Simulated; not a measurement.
# Mn4Ge4Er4, r2SCAN: a self-consistent calculation at fixed positions

Program: an electronic-structure code (development build), plane waves with its own PAW datasets. The cell is strained, with displaced atoms. It was generated, and needn't be a real material.

## Input

Lengths are in Å, energies in eV and positions fractional. Keys for the starting density, mixing and convergence are left out.

```yaml
crystal:
  lattice:
    - [7.014221, 0.01001, 0.010006]
    - [0.00585, 4.107701, -0.006359]
    - [0.0116, -0.012614, 8.148291]
  atoms:
    - { symbol: Mn, position: [0.107497, 0.238935, 0.045188] }
    - { symbol: Mn, position: [0.337694, 0.726818, 0.551935] }
    - { symbol: Mn, position: [0.651027, 0.244076, 0.453531] }
    - { symbol: Mn, position: [0.861667, 0.716191, 0.939299] }
    - { symbol: Ge, position: [0.267075, 0.270834, 0.384274] }
    - { symbol: Ge, position: [0.236264, 0.77123, 0.872758] }
    - { symbol: Ge, position: [0.752408, 0.199534, 0.155707] }
    - { symbol: Ge, position: [0.752649, 0.701029, 0.625719] }
    - { symbol: Er, position: [0.026644, 0.277323, 0.682059] }
    - { symbol: Er, position: [0.467708, 0.710194, 0.185715] }
    - { symbol: Er, position: [0.519856, 0.223241, 0.809488] }
    - { symbol: Er, position: [0.965146, 0.794223, 0.328222] }
kpoints:
  mp_grid: { grid: [3, 5, 3], shift: [0.5, 0.0, 0.5] }
magnetization:
  spin_polarized: false
scf:
  occupations: { method: fermi_dirac }
  lower_state_search: standard
hamiltonian:
  pseudopotentials: { kind: paw }
  xc: r2scan
basis:
  ecutwfc: 500
```

## Result

- Free energy: -81213.0545 eV per cell, -6767.7545 eV per atom (its zero depends on the PAW datasets)
- Energy extrapolated to zero smearing: -81212.1200 eV per cell
- Valence electrons: 204
- k-points at the start of the run: 23
- Spin: not polarised

Electrons near each atom are the smooth valence density's integral over a sphere (radii in Å: Mn 1.40, Ge 1.40, Er 1.40). The spheres may overlap, only waves up to 11 Å⁻¹ are summed, and the values aren't ionic charges.

| Atom | Electrons |
|---|---|
| Mn 1 | 14.28 |
| Mn 2 | 14.36 |
| Mn 3 | 14.40 |
| Mn 4 | 14.22 |
| Ge 5 | 13.16 |
| Ge 6 | 13.14 |
| Ge 7 | 13.18 |
| Ge 8 | 13.20 |
| Er 9 | 20.09 |
| Er 10 | 19.97 |
| Er 11 | 19.98 |
| Er 12 | 20.06 |

Long-wave Fourier components of the smooth valence density, as its integral over the cell times exp(-iG·r), in electrons:

| h k l | d, Å | Re | Im |
|---|---|---|---|
| 0 0 1 | 8.148 | -5.47 | 1.72 |
| 1 0 0 | 7.014 | 4.44 | 0.98 |
| 1 0 1 | 5.323 | 6.54 | 1.54 |
| 1 0 -1 | 5.308 | -0.59 | -2.85 |
| 0 1 0 | 4.108 | -2.55 | -1.05 |
| 0 0 2 | 4.074 | -9.57 | 2.57 |
| 0 1 -1 | 3.672 | -8.35 | 6.94 |
| 0 1 1 | 3.663 | 17.2 | -3.54 |
| 1 1 0 | 3.549 | 5.18 | 3.05 |
| 1 -1 0 | 3.540 | 0.37 | 1.01 |
| 1 0 2 | 3.527 | 17.8 | -2.81 |
| 1 0 -2 | 3.519 | -6.26 | -5.52 |
| 2 0 0 | 3.507 | 9.39 | 4.50 |
| 1 1 -1 | 3.255 | -7.21 | 8.78 |

This state isn't known to be the ground state.
